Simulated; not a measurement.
# Se4Ir2Tl2, PBE with spin-orbit coupling: a self-consistent calculation at fixed positions

Program: an electronic-structure code (development build), plane waves with its own PAW datasets. The cell is a known structure type with other elements put in, at an estimated volume. It was generated, and needn't be a real material.

## Input

Lengths are in Å, energies in eV and positions fractional. Keys for the starting density, mixing and convergence are left out.

```yaml
crystal:
  lattice:
    - [-3.91377092, 3.91377092, 3.33109703]
    - [3.91377092, -3.91377092, 3.33109703]
    - [3.91377092, 3.91377092, -3.33109703]
  atoms:
    - { symbol: Se, position: [0.6731, 0.1731, 0.8462] }
    - { symbol: Se, position: [0.1731, 0.3269, 0.5] }
    - { symbol: Se, position: [0.3269, 0.8269, 0.1538] }
    - { symbol: Se, position: [0.8269, 0.6731, 0.5] }
    - { symbol: Ir, position: [0.25, 0.25, 0.0], spin: 1, spin_axis: [0.60585, 0.60585, -0.51565] }
    - { symbol: Ir, position: [0.75, 0.75, 0.0], spin: 1, spin_axis: [0.60585, 0.60585, -0.51565] }
    - { symbol: Tl, position: [0.75, 0.25, 0.5] }
    - { symbol: Tl, position: [0.25, 0.75, 0.5] }
kpoints:
  mp_grid: { grid: [4, 4, 3], shift: [0.5, 0.5, 0.5] }
magnetization:
  noncollinear: true
  spin_orbit: true
scf:
  occupations: { method: fermi_dirac }
hamiltonian:
  pseudopotentials: { kind: paw_fr }
  xc: pbe
basis:
  ecutwfc: 420
```

## Result

- Free energy: -68762.3692 eV per cell, -8595.2961 eV per atom (its zero depends on the PAW datasets)
- Energy extrapolated to zero smearing: -68762.2182 eV per cell
- Valence electrons: 124
- k-points at the start of the run: 16
- Spin: spinor wavefunctions
- Total spin moment of the cell: about (0.1, 0.1, -0.1) μB

Electrons near each atom are the smooth valence density's integral over a sphere (radii in Å: Se 1.40, Ir 1.40, Tl 1.40). The spheres may overlap, only waves up to 11 Å⁻¹ are summed, and the values aren't ionic charges. The spin moments are the program's own, under a smooth weight round each atom that overlaps its neighbours', so an atom can show some of a neighbour's spin and they needn't add up to the total.

| Atom | Electrons | Spin moment (x, y, z), μB |
|---|---|---|
| Se 1 | 14.96 | 0.00, 0.00, 0.00 |
| Se 2 | 14.96 | 0.00, 0.00, 0.00 |
| Se 3 | 14.96 | 0.00, 0.00, 0.00 |
| Se 4 | 14.96 | 0.00, 0.00, 0.00 |
| Ir 5 | 15.26 | 0.05, 0.05, -0.02 |
| Ir 6 | 15.26 | 0.05, 0.05, -0.02 |
| Tl 7 | 11.56 | 0.00, 0.00, 0.00 |
| Tl 8 | 11.56 | 0.00, 0.00, 0.00 |

Long-wave Fourier components of the smooth valence density, as its integral over the cell times exp(-iG·r), in electrons:

| h k l | d, Å | Re | Im |
|---|---|---|---|
| 0 0 1 | 5.535 | -4.37 | 0.00 |
| 1 -1 0 | 5.535 | -4.36 | 0.00 |
| 1 -1 1 | 3.914 | 13.3 | 0.00 |
| 1 -1 -1 | 3.914 | 13.3 | 0.00 |
| 1 1 -1 | 3.331 | 9.30 | 0.00 |
| 0 1 1 | 3.099 | 32.3 | 0.00 |
| 0 1 -2 | 3.099 | -32.3 | 0.00 |
| 1 0 1 | 3.099 | -32.3 | 0.00 |
| 1 0 -2 | 3.099 | 32.3 | 0.00 |
| 1 -2 0 | 3.099 | -32.3 | 0.00 |
| 1 -2 1 | 3.099 | 32.3 | 0.00 |
| 2 -1 0 | 3.099 | 32.3 | 0.00 |
| 2 -1 -1 | 3.099 | -32.3 | 0.00 |
| 0 2 -1 | 2.854 | -14.9 | 0.00 |

This state isn't known to be the ground state.
